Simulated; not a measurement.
# Sc6Ge4, LDA: a self-consistent calculation at fixed positions

Program: an electronic-structure code (development build), plane waves with its own PAW datasets. The cell is a known structure type with other elements put in, then strained and with its atoms displaced. It was generated, and needn't be a real material.

## Input

Lengths are in Å, energies in eV and positions fractional. Keys for the starting density, mixing and convergence are left out.

```yaml
crystal:
  lattice:
    - [7.378275, 0.18036, 0.010252]
    - [0.18036, 7.287668, -0.237096]
    - [0.005407, -0.125064, 3.925791]
  atoms:
    - { symbol: Sc, position: [0.003311, 1.8e-05, 0.018929] }
    - { symbol: Sc, position: [0.509296, 0.493302, 0.020388] }
    - { symbol: Sc, position: [0.168843, 0.661805, 0.465137] }
    - { symbol: Sc, position: [0.30018, 0.192694, 0.491196] }
    - { symbol: Sc, position: [0.826654, 0.297216, 0.512125] }
    - { symbol: Sc, position: [0.670066, 0.825616, 0.512069] }
    - { symbol: Ge, position: [0.372783, 0.900465, 0.019136] }
    - { symbol: Ge, position: [0.094679, 0.413951, 0.992348] }
    - { symbol: Ge, position: [0.598253, 0.128669, 0.973414] }
    - { symbol: Ge, position: [0.894027, 0.608168, 0.991555] }
kpoints:
  mp_grid: { grid: [3, 3, 5], shift: [0.5, 0.5, 0.0] }
magnetization:
  spin_polarized: false
scf:
  occupations: { method: fermi_dirac }
  lower_state_search: "off"
hamiltonian:
  pseudopotentials: { kind: paw }
  xc: lda
basis:
  ecutwfc: 420
```

## Result

- Free energy: -29402.4036 eV per cell, -2940.2404 eV per atom (its zero depends on the PAW datasets)
- Energy extrapolated to zero smearing: -29402.2401 eV per cell
- Valence electrons: 122
- k-points at the start of the run: 23
- Spin: not polarised

Electrons near each atom are the smooth valence density's integral over a sphere (radii in Å: Sc 1.40, Ge 1.40). The spheres may overlap, only waves up to 11 Å⁻¹ are summed, and the values aren't ionic charges.

| Atom | Electrons |
|---|---|
| Sc 1 | 9.49 |
| Sc 2 | 9.47 |
| Sc 3 | 9.56 |
| Sc 4 | 9.48 |
| Sc 5 | 9.51 |
| Sc 6 | 9.43 |
| Ge 7 | 13.10 |
| Ge 8 | 13.60 |
| Ge 9 | 13.16 |
| Ge 10 | 13.53 |

Long-wave Fourier components of the smooth valence density, as its integral over the cell times exp(-iG·r), in electrons:

| h k l | d, Å | Re | Im |
|---|---|---|---|
| 1 0 0 | 7.372 | 2.92 | -1.29 |
| 0 1 0 | 7.270 | -1.81 | -2.24 |
| 1 1 0 | 5.309 | -17.3 | 1.42 |
| 1 -1 0 | 5.053 | -19.7 | -2.50 |
| 0 0 1 | 3.920 | 28.7 | -1.17 |
| 2 0 0 | 3.686 | 6.57 | -2.23 |
| 0 2 0 | 3.635 | 5.73 | -2.28 |
| 0 1 -1 | 3.547 | -4.50 | 0.60 |
| 1 0 1 | 3.468 | -4.48 | -0.57 |
| 1 0 -1 | 3.453 | 4.83 | -0.02 |
| 0 1 1 | 3.361 | 1.27 | 0.86 |
| 2 1 0 | 3.355 | -8.72 | 2.04 |
| 1 2 0 | 3.326 | 9.62 | -6.66 |
| 2 -1 0 | 3.224 | 1.60 | 3.48 |

This state isn't known to be the ground state.
